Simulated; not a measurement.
# CsBeH3, r2SCANh: a self-consistent calculation at fixed positions

Program: an electronic-structure code (development build), plane waves with its own PAW datasets. The cell is a known structure type with other elements put in, at an estimated volume. It was generated, and needn't be a real material.

## Input

Lengths are in Å, energies in eV and positions fractional. Keys for the starting density, mixing and convergence are left out.

```yaml
crystal:
  lattice:
    - [3.674838, 0.0, 0.0]
    - [0.0, 3.674838, 0.0]
    - [0.0, 0.0, 3.674838]
  atoms:
    - { symbol: Cs, position: [0.5, 0.5, 0.5] }
    - { symbol: Be, position: [0.0, 0.0, 0.0] }
    - { symbol: H, position: [0.0, 0.0, 0.5] }
    - { symbol: H, position: [0.5, 0.0, 0.0] }
    - { symbol: H, position: [0.0, 0.5, 0.0] }
kpoints:
  mp_grid: { grid: [3, 3, 3], shift: [0, 0, 0] }
magnetization:
  spin_polarized: false
scf:
  occupations: { method: fermi_dirac }
hamiltonian:
  pseudopotentials: { kind: paw }
  xc: r2scanh
basis:
  ecutwfc: 500
```

## Result

The hybrid ran on the mesh above. Its free energy and density were then corrected to a 5×5×5 mesh, by adding the change that an r2SCAN run showed between the two meshes.

- Free energy: -5825.7049 eV per cell, -1165.1410 eV per atom (its zero depends on the PAW datasets)
- Valence electrons: 14
- k-points at the start of the run: 4
- Spin: not polarised

Electrons near each atom are the smooth valence density's integral over a sphere (radii in Å: Cs 1.40, Be 1.31, H 0.66). The spheres may overlap, only waves up to 11 Å⁻¹ are summed, and the values aren't ionic charges.

| Atom | Electrons |
|---|---|
| Cs 1 | 6.88 |
| Be 2 | 1.61 |
| H 3 | 0.68 |
| H 4 | 0.68 |
| H 5 | 0.68 |

Long-wave Fourier components of the smooth valence density, as its integral over the cell times exp(-iG·r), in electrons:

| h k l | d, Å | Re | Im |
|---|---|---|---|
| 0 0 1 | 3.675 | -2.67 | 0.00 |
| 0 1 0 | 3.675 | -2.67 | 0.00 |
| 1 0 0 | 3.675 | -2.67 | 0.00 |
| 0 1 1 | 2.599 | 1.65 | 0.00 |
| 0 1 -1 | 2.599 | 1.65 | 0.00 |
| 1 0 1 | 2.599 | 1.65 | 0.00 |
| 1 0 -1 | 2.599 | 1.65 | 0.00 |
| 1 1 0 | 2.599 | 1.65 | 0.00 |
| 1 -1 0 | 2.599 | 1.65 | 0.00 |
| 1 1 1 | 2.122 | -2.48 | 0.00 |
| 1 1 -1 | 2.122 | -2.48 | 0.00 |
| 1 -1 1 | 2.122 | -2.48 | 0.00 |
| 1 -1 -1 | 2.122 | -2.48 | 0.00 |
| 0 0 2 | 1.837 | 1.48 | 0.00 |

This state isn't known to be the ground state.
